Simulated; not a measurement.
# SeC2H4, a composed functional: a self-consistent calculation at fixed positions

Program: an electronic-structure code (development build), plane waves with its own PAW datasets. The system is an isolated atom, molecule or cluster in a periodic box.

## Input

Lengths are in Å, energies in eV and positions fractional. Keys for the starting density, mixing and convergence are left out.

```yaml
crystal:
  lattice:
    - [10.587053, 0.0, 0.0]
    - [0.0, 10.957989, 0.0]
    - [0.0, 0.0, 10.725993]
  atoms:
    - { symbol: Se, position: [0.546468894, 0.371238368, 0.375075628], spin: 0.3333 }
    - { symbol: C, position: [0.556655077, 0.508436848, 0.444983366], spin: 0.3333 }
    - { symbol: C, position: [0.465786886, 0.539594133, 0.549904759], spin: 0.3333 }
    - { symbol: H, position: [0.627936892, 0.570361343, 0.424575412] }
    - { symbol: H, position: [0.478954976, 0.475096849, 0.624924372] }
    - { symbol: H, position: [0.372063108, 0.530977213, 0.51630517] }
    - { symbol: H, position: [0.482474889, 0.628761632, 0.584222618] }
kpoints:
  mp_grid: { grid: [1, 1, 1], shift: [0.0, 0.0, 0.0] }
magnetization:
  spin_polarized: true
scf:
  occupations: { method: fermi_dirac, width: 0.0868 }
hamiltonian:
  pseudopotentials: { kind: paw }
  xc: { exchange: b88, correlation: lyp }
basis:
  ecutwfc: 420
total_charge: 1
```

## Result

- Free energy: -6040.6108 eV per cell, -862.9444 eV per atom (its zero depends on the PAW datasets)
- Energy extrapolated to zero smearing: -6040.6105 eV per cell
- Valence electrons: 27
- k-points at the start of the run: 1
- Spin: collinear
- Total spin moment of the cell: about 1.0 μB

Electrons near each atom are the smooth valence density's integral over a sphere (radii in Å: Se 1.40, C 1.06, H 0.66). The spheres may overlap, only waves up to 11 Å⁻¹ are summed, and the values aren't ionic charges. The spin moments are the program's own, from other spheres that don't overlap.

| Atom | Electrons | Spin moment, μB |
|---|---|---|
| Se 1 | 15.10 | 0.18 |
| C 2 | 4.39 | -0.01 |
| C 3 | 4.69 | 0.01 |
| H 4 | 0.92 | 0.02 |
| H 5 | 0.87 | 0.00 |
| H 6 | 0.90 | 0.00 |
| H 7 | 0.90 | 0.00 |

Long-wave Fourier components of the smooth valence density, as its integral over the cell times exp(-iG·r), in electrons:

| h k l | d, Å | Re | Im |
|---|---|---|---|
| 0 1 0 | 10.958 | -21.0 | -8.68 |
| 0 0 1 | 10.726 | -20.8 | -9.89 |
| 1 0 0 | 10.587 | -24.6 | 4.54 |
| 0 1 1 | 7.665 | 8.83 | 12.1 |
| 0 1 -1 | 7.665 | 24.2 | -1.07 |
| 1 1 0 | 7.614 | 22.1 | 5.01 |
| 1 -1 0 | 7.614 | 15.9 | -11.3 |
| 1 0 1 | 7.535 | 22.9 | 5.88 |
| 1 0 -1 | 7.535 | 14.8 | -12.1 |
| 1 1 1 | 6.209 | -12.9 | -10.8 |
| 1 1 -1 | 6.209 | -21.3 | 4.78 |
| 1 -1 1 | 6.209 | -23.0 | 3.23 |
| 1 -1 -1 | 6.209 | -2.58 | 11.5 |
| 0 2 0 | 5.479 | 7.75 | 10.3 |

This state isn't known to be the ground state.
